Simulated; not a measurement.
# Pb3Yb, r2SCAN: a self-consistent calculation at fixed positions

Program: an electronic-structure code (development build), plane waves with its own PAW datasets. The cell is strained, with displaced atoms. It was generated, and needn't be a real material.

## Input

Lengths are in Å, energies in eV and positions fractional. Keys for the starting density, mixing and convergence are left out.

```yaml
crystal:
  lattice:
    - [4.793827, -0.016991, 0.042883]
    - [-0.016991, 4.96544, 0.079663]
    - [0.042883, 0.079663, 4.728768]
  atoms:
    - { symbol: Pb, position: [0.935897, 0.574156, 0.42836] }
    - { symbol: Pb, position: [0.524637, 0.007743, 0.519382] }
    - { symbol: Pb, position: [0.448879, 0.531168, 0.008615] }
    - { symbol: Yb, position: [0.996437, 0.956508, 0.944021] }
kpoints:
  mp_grid: { grid: [4, 4, 4], shift: [0.0, 0.0, 0.0] }
magnetization:
  spin_polarized: false
scf:
  occupations: { method: cold, width: 0.107 }
  lower_state_search: "off"
hamiltonian:
  pseudopotentials: { kind: paw }
  xc: r2scan
basis:
  ecutwfc: 500
```

## Result

- Free energy: -49569.0251 eV per cell, -12392.2563 eV per atom (its zero depends on the PAW datasets)
- Energy extrapolated to zero smearing: -49569.0263 eV per cell
- Valence electrons: 66
- k-points at the start of the run: 36
- Spin: not polarised

Electrons near each atom are the smooth valence density's integral over a sphere (radii in Å: Pb 1.40, Yb 1.40). The spheres may overlap, only waves up to 11 Å⁻¹ are summed, and the values aren't ionic charges.

| Atom | Electrons |
|---|---|
| Pb 1 | 12.17 |
| Pb 2 | 12.12 |
| Pb 3 | 12.10 |
| Yb 4 | 22.10 |

Long-wave Fourier components of the smooth valence density, as its integral over the cell times exp(-iG·r), in electrons:

| h k l | d, Å | Re | Im |
|---|---|---|---|
| 0 1 0 | 4.963 | 10.1 | 12.0 |
| 1 0 0 | 4.793 | 9.29 | 2.91 |
| 0 0 1 | 4.726 | 9.35 | 3.03 |
| 0 1 1 | 3.481 | 6.14 | 13.9 |
| 1 -1 0 | 3.461 | 10.5 | -5.90 |
| 1 1 0 | 3.435 | 8.42 | 8.54 |
| 1 0 1 | 3.396 | 10.7 | -4.47 |
| 0 1 -1 | 3.368 | 5.86 | -7.37 |
| 1 0 -1 | 3.335 | 8.69 | -8.56 |
| 1 1 1 | 2.827 | 32.8 | 10.5 |
| 1 -1 -1 | 2.805 | 32.2 | -2.28 |
| 1 -1 1 | 2.779 | 30.1 | 9.71 |
| 1 1 -1 | 2.732 | 34.7 | -3.50 |
| 0 2 0 | 2.482 | 27.4 | -0.02 |

This state isn't known to be the ground state.
